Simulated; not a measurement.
# Ba4Pd2O6, PBE: a self-consistent calculation at fixed positions

Program: an electronic-structure code (development build), plane waves with its own PAW datasets. The cell is strained, with displaced atoms. It was generated, and needn't be a real material.

## Input

Lengths are in Å, energies in eV and positions fractional. Keys for the starting density, mixing and convergence are left out.

```yaml
crystal:
  lattice:
    - [-0.06789, -0.026424, 7.701026]
    - [-0.060455, -4.083232, 0.014052]
    - [6.759124, 2.147018, -1.99128]
  atoms:
    - { symbol: Ba, position: [0.168926, 0.299735, 0.694247] }
    - { symbol: Ba, position: [0.692463, 0.327781, 0.695638] }
    - { symbol: Ba, position: [0.345504, 0.678251, 0.31098] }
    - { symbol: Ba, position: [0.824653, 0.674979, 0.334529] }
    - { symbol: Pd, position: [0.994963, 0.013761, 0.996809] }
    - { symbol: Pd, position: [0.513108, 0.9746, 0.996359] }
    - { symbol: O, position: [0.018276, 0.479194, 0.987164] }
    - { symbol: O, position: [0.468992, 0.590776, 0.043713] }
    - { symbol: O, position: [0.083613, 0.17267, 0.303549] }
    - { symbol: O, position: [0.591445, 0.183565, 0.332881] }
    - { symbol: O, position: [0.445052, 0.874602, 0.686714] }
    - { symbol: O, position: [0.894011, 0.807367, 0.697913] }
kpoints:
  mp_grid: { grid: [3, 5, 3], shift: [0.0, 0.0, 0.0] }
magnetization:
  spin_polarized: false
scf:
  occupations: { method: fermi_dirac }
  lower_state_search: "off"
hamiltonian:
  pseudopotentials: { kind: paw }
  xc: pbe
basis:
  ecutwfc: 420
```

## Result

- Free energy: -41154.7108 eV per cell, -3429.5592 eV per atom (its zero depends on the PAW datasets)
- Energy extrapolated to zero smearing: -41154.6921 eV per cell
- Valence electrons: 112
- k-points at the start of the run: 23
- Spin: not polarised

Electrons near each atom are the smooth valence density's integral over a sphere (radii in Å: Ba 1.40, Pd 1.40, O 0.95). The spheres may overlap, only waves up to 11 Å⁻¹ are summed, and the values aren't ionic charges.

| Atom | Electrons |
|---|---|
| Ba 1 | 7.42 |
| Ba 2 | 7.52 |
| Ba 3 | 7.51 |
| Ba 4 | 7.45 |
| Pd 5 | 17.57 |
| Pd 6 | 17.67 |
| O 7 | 5.65 |
| O 8 | 5.75 |
| O 9 | 5.59 |
| O 10 | 5.61 |
| O 11 | 5.60 |
| O 12 | 5.68 |

Long-wave Fourier components of the smooth valence density, as its integral over the cell times exp(-iG·r), in electrons:

| h k l | d, Å | Re | Im |
|---|---|---|---|
| 1 0 0 | 7.367 | -0.48 | 3.04 |
| 0 0 1 | 6.709 | 22.9 | 0.60 |
| 1 0 -1 | 5.887 | 3.66 | -4.59 |
| 1 0 1 | 4.367 | -0.90 | 0.33 |
| 0 1 -1 | 3.938 | 16.0 | 0.33 |
| 0 1 0 | 3.873 | 19.1 | 2.06 |
| 2 0 -1 | 3.718 | 36.9 | 0.56 |
| 2 0 0 | 3.684 | 34.7 | -0.37 |
| 1 1 -1 | 3.600 | 1.53 | 2.50 |
| 1 -1 0 | 3.557 | -0.68 | 8.99 |
| 1 0 -2 | 3.456 | 1.33 | -3.07 |
| 1 -1 1 | 3.358 | 1.35 | 7.77 |
| 0 0 2 | 3.354 | 8.84 | 1.44 |
| 1 1 0 | 3.313 | -3.23 | -5.18 |

This state isn't known to be the ground state.
